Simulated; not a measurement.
# PtCoF6, PBE +U: a self-consistent calculation at fixed positions

Program: an electronic-structure code (development build), plane waves with its own PAW datasets. The cell is strained, with displaced atoms. It was generated, and needn't be a real material.

## Input

Lengths are in Å, energies in eV and positions fractional. Keys for the starting density, mixing and convergence are left out.

```yaml
crystal:
  lattice:
    - [4.942105, 0.002555, -0.014414]
    - [-2.46884, 4.211927, -0.001918]
    - [-0.014746, -2.8185, 4.542879]
  atoms:
    - { symbol: Pt, position: [0.005027, 0.012378, 0.001507] }
    - { symbol: Co, position: [0.500315, 0.004525, 0.486344] }
    - { symbol: F, position: [0.256244, 0.902496, 0.777542] }
    - { symbol: F, position: [0.848645, 0.108342, 0.775083] }
    - { symbol: F, position: [0.620897, 0.494887, 0.740765] }
    - { symbol: F, position: [0.781134, 0.143062, 0.248887] }
    - { symbol: F, position: [0.109509, 0.890922, 0.239411] }
    - { symbol: F, position: [0.350901, 0.478222, 0.248109] }
kpoints:
  mp_grid: { grid: [5, 5, 4], shift: [0.5, 0.0, 0.0] }
magnetization:
  spin_polarized: true
scf:
  occupations: { method: fermi_dirac, width: 0.0164 }
hamiltonian:
  pseudopotentials: { kind: paw }
  xc: pbe
  hubbard:
    projectors: all-electron-ortho-atomic
    sites: [{ species: Co, l: d, u_eff: 1.75 }]
basis:
  ecutwfc: 420
```

## Result

- Free energy: -22492.1840 eV per cell, -2811.5230 eV per atom (its zero depends on the PAW datasets)
- Energy extrapolated to zero smearing: -22492.1840 eV per cell
- Valence electrons: 77
- k-points at the start of the run: 51
- Spin: collinear
- Total spin moment of the cell: about 3.0 μB

Electrons near each atom are the smooth valence density's integral over a sphere (radii in Å: Pt 1.40, Co 1.39, F 0.96). The spheres may overlap, only waves up to 11 Å⁻¹ are summed, and the values aren't ionic charges. The spin moments are the program's own, from other spheres that don't overlap.

| Atom | Electrons | Spin moment, μB |
|---|---|---|
| Pt 1 | 18.92 | 0.04 |
| Co 2 | 16.80 | 2.47 |
| F 3 | 6.82 | 0.03 |
| F 4 | 6.89 | 0.03 |
| F 5 | 6.77 | 0.05 |
| F 6 | 6.83 | 0.03 |
| F 7 | 6.86 | 0.04 |
| F 8 | 6.87 | 0.03 |

Eigenvalues of the Hubbard occupation matrices (spin up; spin down):

- Co 2 3d: 0.98 0.98 1.00 1.00 1.00; 0.07 0.11 0.12 0.98 0.99

Long-wave Fourier components of the smooth valence density, as the integral over the cell of the density times exp(-iG·r), in electrons:

| h k l | d, Å | Re | Im |
|---|---|---|---|
| 0 0 1 | 4.537 | 1.72 | -1.48 |
| 1 -1 0 | 4.070 | 0.85 | 0.15 |
| 1 0 0 | 4.061 | 0.31 | -0.09 |
| 0 1 -1 | 4.030 | 2.62 | -0.10 |
| 1 0 -1 | 3.626 | 32.2 | 1.13 |
| 1 -1 1 | 3.607 | 30.5 | 0.81 |
| 0 1 0 | 3.575 | 31.2 | -3.52 |
| 1 -1 -1 | 2.663 | 15.3 | 0.89 |
| 0 1 -2 | 2.653 | 15.8 | -3.74 |
| 1 0 1 | 2.651 | 17.0 | -2.89 |
| 2 -1 0 | 2.471 | 6.26 | -0.49 |
| 1 1 -1 | 2.443 | 8.63 | -1.76 |
| 1 -2 1 | 2.441 | 5.28 | 2.18 |
| 1 0 -2 | 2.302 | -3.71 | 0.74 |

This state isn't known to be the ground state.
